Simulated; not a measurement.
# Mo2Te2Co2, PBEsol: a self-consistent calculation at fixed positions

Program: an electronic-structure code (development build), plane waves with its own PAW datasets. The cell is strained, with displaced atoms. It was generated, and needn't be a real material.

## Input

Lengths are in Å, energies in eV and positions fractional. Keys for the starting density, mixing and convergence are left out.

```yaml
crystal:
  lattice:
    - [5.080333, 0.051494, -0.011331]
    - [0.049616, 4.915768, -0.026413]
    - [-0.01911, -0.046234, 8.553798]
  atoms:
    - { symbol: Mo, position: [0.91558, 0.023743, 0.53857] }
    - { symbol: Mo, position: [0.539091, 0.413441, 0.43225] }
    - { symbol: Te, position: [0.026034, 0.946775, 0.003379] }
    - { symbol: Te, position: [0.477775, 0.500203, 0.974246] }
    - { symbol: Co, position: [0.995402, 0.493036, 0.245101] }
    - { symbol: Co, position: [0.494446, 0.085103, 0.74996] }
kpoints:
  mp_grid: { grid: [4, 4, 2], shift: [0.5, 0.5, 0.5] }
magnetization:
  spin_polarized: false
scf:
  occupations: { method: methfessel_paxton, width: 0.2787 }
  lower_state_search: "off"
hamiltonian:
  pseudopotentials: { kind: paw }
  xc: pbesol
basis:
  ecutwfc: 420
```

## Result

- Free energy: -33767.9406 eV per cell, -5627.9901 eV per atom (its zero depends on the PAW datasets)
- Energy extrapolated to zero smearing: -33767.9487 eV per cell
- Valence electrons: 94
- k-points at the start of the run: 16
- Spin: not polarised

Electrons near each atom are the smooth valence density's integral over a sphere (radii in Å: Mo 1.40, Te 1.40, Co 1.39). The spheres may overlap, only waves up to 11 Å⁻¹ are summed, and the values aren't ionic charges.

| Atom | Electrons |
|---|---|
| Mo 1 | 11.99 |
| Mo 2 | 12.01 |
| Te 3 | 13.82 |
| Te 4 | 13.84 |
| Co 5 | 15.90 |
| Co 6 | 15.97 |

Long-wave Fourier components of the smooth valence density, as its integral over the cell times exp(-iG·r), in electrons:

| h k l | d, Å | Re | Im |
|---|---|---|---|
| 0 0 1 | 8.553 | 5.67 | -0.15 |
| 1 0 0 | 5.080 | -1.25 | 4.48 |
| 0 1 0 | 4.915 | -1.33 | -11.5 |
| 1 0 -1 | 4.376 | 0.11 | 14.0 |
| 1 0 1 | 4.359 | 2.01 | -36.0 |
| 0 1 -1 | 4.281 | -7.81 | -20.3 |
| 0 0 2 | 4.277 | 9.85 | 5.29 |
| 0 1 1 | 4.242 | 2.27 | 40.6 |
| 1 1 0 | 3.568 | 12.3 | 14.7 |
| 1 -1 0 | 3.497 | 7.61 | -11.3 |
| 1 1 -1 | 3.306 | 12.0 | -3.74 |
| 1 1 1 | 3.281 | -2.51 | -0.62 |
| 1 0 -2 | 3.279 | 0.69 | 15.8 |
| 1 0 2 | 3.265 | 2.26 | -11.2 |

This state isn't known to be the ground state.
